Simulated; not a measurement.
# SeK3NaO8, LDA: a self-consistent calculation at fixed positions

Program: an electronic-structure code (development build), plane waves with its own PAW datasets. The cell is a crystal's, with a point defect. It was generated, and needn't be a real material.

## Input

Lengths are in Å, energies in eV and positions fractional. Keys for the starting density, mixing and convergence are left out.

```yaml
crystal:
  lattice:
    - [5.81856, 0.002328, -0.023015]
    - [-2.907264, 4.978159, -0.020001]
    - [-0.02943, -0.046522, 7.14796]
  atoms:
    - { symbol: Se, position: [0.675642, 0.332785, 0.725001] }
    - { symbol: K, position: [0.3385, 0.661257, 0.816228] }
    - { symbol: K, position: [0.672286, 0.349905, 0.182182] }
    - { symbol: K, position: [0.001243, 0.005847, 0.49904] }
    - { symbol: Na, position: [0.009408, 0.0114, 0.007683] }
    - { symbol: O, position: [0.301796, 0.6441, 0.493755] }
    - { symbol: O, position: [0.657906, 0.328466, 0.50778] }
    - { symbol: O, position: [0.211672, 0.377807, 0.202462] }
    - { symbol: O, position: [0.637074, 0.815392, 0.201789] }
    - { symbol: O, position: [0.227561, 0.833729, 0.20666] }
    - { symbol: O, position: [0.382456, 0.193337, 0.796131] }
    - { symbol: O, position: [0.815983, 0.61572, 0.805819] }
    - { symbol: O, position: [0.836148, 0.207141, 0.789664] }
kpoints:
  mp_grid: { grid: [4, 4, 3], shift: [0.5, 0.5, 0.0] }
magnetization:
  spin_polarized: false
scf:
  occupations: { method: gaussian, width: 0.0843 }
  lower_state_search: "off"
hamiltonian:
  pseudopotentials: { kind: paw }
  xc: lda
basis:
  ecutwfc: 420
```

## Result

- Free energy: -15763.8311 eV per cell, -1212.6024 eV per atom (its zero depends on the PAW datasets)
- Energy extrapolated to zero smearing: -15763.7710 eV per cell
- Valence electrons: 100
- k-points at the start of the run: 24
- Spin: not polarised

Electrons near each atom are the smooth valence density's integral over a sphere (radii in Å: Se 1.40, K 1.40, Na 1.40, O 0.95). The spheres may overlap, only waves up to 11 Å⁻¹ are summed, and the values aren't ionic charges.

| Atom | Electrons |
|---|---|
| Se 1 | 20.40 |
| K 2 | 7.88 |
| K 3 | 7.89 |
| K 4 | 7.83 |
| Na 5 | 8.40 |
| O 6 | 5.15 |
| O 7 | 5.90 |
| O 8 | 5.18 |
| O 9 | 5.19 |
| O 10 | 5.16 |
| O 11 | 5.90 |
| O 12 | 5.99 |
| O 13 | 5.99 |

Long-wave Fourier components of the smooth valence density, as its integral over the cell times exp(-iG·r), in electrons:

| h k l | d, Å | Re | Im |
|---|---|---|---|
| 0 0 1 | 7.147 | 3.06 | 14.0 |
| 1 0 0 | 5.025 | -3.43 | 10.7 |
| 1 -1 0 | 5.022 | -3.48 | -11.3 |
| 0 1 0 | 4.979 | -5.32 | -13.6 |
| 1 0 -1 | 4.137 | 16.2 | 2.61 |
| 0 1 -1 | 4.110 | -8.48 | 9.74 |
| 1 -1 -1 | 4.110 | -5.67 | 9.41 |
| 1 -1 1 | 4.108 | 17.0 | -6.47 |
| 1 0 1 | 4.085 | -8.89 | -5.48 |
| 0 1 1 | 4.061 | 17.3 | -5.41 |
| 0 0 2 | 3.574 | -20.3 | -3.93 |
| 1 0 -2 | 2.931 | 11.3 | -11.1 |
| 0 1 -2 | 2.921 | 19.5 | 8.08 |
| 1 -1 -2 | 2.912 | 18.7 | 6.97 |

This state isn't known to be the ground state.
